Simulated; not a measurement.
# N4H2Be2, r2SCAN: a self-consistent calculation at fixed positions

Program: an electronic-structure code (development build), plane waves with its own PAW datasets. The cell is a known structure type with other elements put in, at an estimated volume. It was generated, and needn't be a real material.

## Input

Lengths are in Å, energies in eV and positions fractional. Keys for the starting density, mixing and convergence are left out.

```yaml
crystal:
  lattice:
    - [4.770199, 0.0, 0.0]
    - [0.0, 4.240612, 0.0]
    - [0.0, 0.0, 2.900492]
  atoms:
    - { symbol: "N", position: [0.616, 0.991, 0.0] }
    - { symbol: "N", position: [0.116, 0.009, 0.5] }
    - { symbol: H, position: [0.492, 0.178, 0.0] }
    - { symbol: H, position: [0.992, 0.822, 0.5] }
    - { symbol: Be, position: [0.0, 0.25, 0.0] }
    - { symbol: Be, position: [0.5, 0.75, 0.5] }
    - { symbol: "N", position: [0.306, 0.486, 0.0] }
    - { symbol: "N", position: [0.806, 0.514, 0.5] }
kpoints:
  mp_grid: { grid: [4, 4, 6], shift: [0.0, 0.0, 0.5] }
magnetization:
  spin_polarized: false
scf:
  occupations: { method: fermi_dirac }
  lower_state_search: "off"
hamiltonian:
  pseudopotentials: { kind: paw }
  xc: r2scan
basis:
  ecutwfc: 500
```

## Result

- Free energy: -1749.5924 eV per cell, -218.6990 eV per atom (its zero depends on the PAW datasets)
- Energy extrapolated to zero smearing: -1749.5119 eV per cell
- Valence electrons: 26
- k-points at the start of the run: 27
- Spin: not polarised

Electrons near each atom are the smooth valence density's integral over a sphere (radii in Å: N 1.02, H 0.66, Be 1.31). The spheres may overlap, only waves up to 11 Å⁻¹ are summed, and the values aren't ionic charges.

| Atom | Electrons |
|---|---|
| N 1 | 4.91 |
| N 2 | 4.91 |
| H 3 | 1.05 |
| H 4 | 1.05 |
| Be 5 | 2.69 |
| Be 6 | 2.69 |
| N 7 | 4.48 |
| N 8 | 4.48 |

Long-wave Fourier components of the smooth valence density, as its integral over the cell times exp(-iG·r), in electrons:

| h k l | d, Å | Re | Im |
|---|---|---|---|
| 0 1 0 | 4.241 | 0.79 | 0.00 |
| 1 1 0 | 3.169 | -0.98 | -0.24 |
| 1 -1 0 | 3.169 | 0.98 | 0.24 |
| 1 0 1 | 2.478 | -6.44 | -1.43 |
| 1 0 -1 | 2.478 | -6.44 | -1.43 |
| 0 1 1 | 2.394 | 0.00 | -1.40 |
| 0 1 -1 | 2.394 | 0.00 | -1.40 |
| 2 0 0 | 2.385 | -1.91 | -2.06 |
| 1 1 1 | 2.140 | -2.25 | 7.09 |
| 1 1 -1 | 2.140 | -2.25 | 7.09 |
| 1 -1 1 | 2.140 | -2.25 | 7.09 |
| 1 -1 -1 | 2.140 | -2.25 | 7.09 |
| 0 2 0 | 2.120 | 8.15 | 0.00 |
| 2 1 0 | 2.079 | 4.03 | -7.00 |

This state isn't known to be the ground state.
